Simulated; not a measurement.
# Ag5O6Mn2, r2SCAN: a self-consistent calculation at fixed positions

Program: an electronic-structure code (development build), plane waves with its own PAW datasets. The cell is a known structure type with other elements put in, at an estimated volume. It was generated, and needn't be a real material.

## Input

Lengths are in Å, energies in eV and positions fractional. Keys for the starting density, mixing and convergence are left out.

```yaml
crystal:
  lattice:
    - [5.59812654, 0.0, 0.0]
    - [-2.79906327, 4.84812083, 0.0]
    - [0.0, 0.0, 6.0492874]
  atoms:
    - { symbol: Ag, position: [0.5, 0.0, 0.0] }
    - { symbol: Ag, position: [0.0, 0.5, 0.0] }
    - { symbol: Ag, position: [0.5, 0.5, 0.0] }
    - { symbol: O, position: [0.378, 0.0, 0.686] }
    - { symbol: O, position: [0.0, 0.378, 0.686] }
    - { symbol: O, position: [0.622, 0.622, 0.686] }
    - { symbol: O, position: [0.0, 0.622, 0.314] }
    - { symbol: O, position: [0.622, 0.0, 0.314] }
    - { symbol: O, position: [0.378, 0.378, 0.314] }
    - { symbol: Ag, position: [0.0, 0.0, 0.2408] }
    - { symbol: Ag, position: [0.0, 0.0, 0.7592] }
    - { symbol: Mn, position: [0.6667, 0.3333, 0.5] }
    - { symbol: Mn, position: [0.3333, 0.6667, 0.5] }
kpoints:
  mp_grid: { grid: [4, 4, 3], shift: [0.0, 0.0, 0.0] }
magnetization:
  spin_polarized: false
scf:
  occupations: { method: fermi_dirac, width: 0.0255 }
  lower_state_search: "off"
hamiltonian:
  pseudopotentials: { kind: paw }
  xc: r2scan
basis:
  ecutwfc: 500
```

## Result

- Free energy: -49229.8753 eV per cell, -3786.9135 eV per atom (its zero depends on the PAW datasets)
- Energy extrapolated to zero smearing: -49229.8550 eV per cell
- Valence electrons: 161
- k-points at the start of the run: 17
- Spin: not polarised

Electrons near each atom are the smooth valence density's integral over a sphere (radii in Å: Ag 1.40, O 0.95, Mn 1.40). The spheres may overlap, only waves up to 11 Å⁻¹ are summed, and the values aren't ionic charges.

| Atom | Electrons |
|---|---|
| Ag 1 | 18.34 |
| Ag 2 | 18.34 |
| Ag 3 | 18.34 |
| O 4 | 5.65 |
| O 5 | 5.65 |
| O 6 | 5.65 |
| O 7 | 5.65 |
| O 8 | 5.65 |
| O 9 | 5.65 |
| Ag 10 | 18.12 |
| Ag 11 | 18.12 |
| Mn 12 | 14.53 |
| Mn 13 | 14.53 |

Long-wave Fourier components of the smooth valence density, as its integral over the cell times exp(-iG·r), in electrons:

| h k l | d, Å | Re | Im |
|---|---|---|---|
| 0 0 1 | 6.049 | 12.8 | 0.00 |
| 0 1 0 | 4.848 | -1.39 | 0.00 |
| 1 0 0 | 4.848 | -1.39 | 0.00 |
| 1 -1 0 | 4.848 | -1.41 | 0.00 |
| 0 1 1 | 3.783 | 0.52 | 0.00 |
| 0 1 -1 | 3.783 | 0.52 | 0.00 |
| 1 0 1 | 3.783 | 0.52 | 0.00 |
| 1 0 -1 | 3.783 | 0.52 | 0.00 |
| 1 -1 1 | 3.783 | 0.53 | 0.00 |
| 1 -1 -1 | 3.783 | 0.53 | 0.00 |
| 0 0 2 | 3.025 | 15.0 | 0.00 |
| 1 1 0 | 2.799 | 19.9 | 0.00 |
| 1 -2 0 | 2.799 | 19.9 | 0.00 |
| 2 -1 0 | 2.799 | 19.9 | 0.00 |

This state isn't known to be the ground state.
